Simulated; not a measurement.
# CuZr2Sb3, PBE: a self-consistent calculation at fixed positions

Program: an electronic-structure code (development build), plane waves with its own PAW datasets. The cell is disordered. It was generated, and needn't be a real material.

## Input

Lengths are in Å, energies in eV and positions fractional. Keys for the starting density, mixing and convergence are left out.

```yaml
crystal:
  lattice:
    - [5.148766, -0.628738, -0.320101]
    - [0.404686, 5.798058, 0.45197]
    - [0.929021, -0.125023, 4.768693]
  atoms:
    - { symbol: Cu, position: [0.440223, 0.350824, 0.852369] }
    - { symbol: Zr, position: [0.876548, 0.817374, 0.168007] }
    - { symbol: Zr, position: [0.372397, 0.071145, 0.377209] }
    - { symbol: Sb, position: [0.908468, 0.324885, 0.129406] }
    - { symbol: Sb, position: [0.108373, 0.62642, 0.646079] }
    - { symbol: Sb, position: [0.843281, 0.108396, 0.656598] }
kpoints:
  mp_grid: { grid: [4, 3, 4], shift: [0.0, 0.5, 0.0] }
magnetization:
  spin_polarized: false
scf:
  occupations: { method: fermi_dirac }
  lower_state_search: "off"
hamiltonian:
  pseudopotentials: { kind: paw }
  xc: pbe
basis:
  ecutwfc: 420
```

## Result

- Free energy: -34444.3433 eV per cell, -5740.7239 eV per atom (its zero depends on the PAW datasets)
- Energy extrapolated to zero smearing: -34444.2519 eV per cell
- Valence electrons: 88
- k-points at the start of the run: 26
- Spin: not polarised

Electrons near each atom are the smooth valence density's integral over a sphere (radii in Å: Cu 1.40, Zr 1.40, Sb 1.40). The spheres may overlap, only waves up to 11 Å⁻¹ are summed, and the values aren't ionic charges.

| Atom | Electrons |
|---|---|
| Cu 1 | 18.41 |
| Zr 2 | 10.10 |
| Zr 3 | 9.99 |
| Sb 4 | 13.31 |
| Sb 5 | 13.22 |
| Sb 6 | 13.40 |

Long-wave Fourier components of the smooth valence density, as its integral over the cell times exp(-iG·r), in electrons:

| h k l | d, Å | Re | Im |
|---|---|---|---|
| 0 1 0 | 5.805 | -2.46 | -19.7 |
| 1 0 0 | 5.140 | 10.6 | 2.61 |
| 0 0 1 | 4.805 | 2.52 | 10.5 |
| 1 -1 0 | 3.980 | -2.67 | -3.80 |
| 0 1 1 | 3.840 | -5.65 | -20.0 |
| 1 0 1 | 3.776 | 2.89 | -2.10 |
| 1 1 0 | 3.729 | 4.72 | 22.9 |
| 0 1 -1 | 3.577 | -18.4 | 0.90 |
| 1 0 -1 | 3.294 | -11.9 | 12.8 |
| 1 1 1 | 3.178 | -22.5 | 14.5 |
| 1 -1 1 | 3.153 | 9.17 | 1.33 |
| 1 -1 -1 | 2.984 | 14.7 | -7.22 |
| 0 2 0 | 2.903 | -7.85 | 3.35 |
| 1 1 -1 | 2.759 | 23.7 | -13.2 |

This state isn't known to be the ground state.
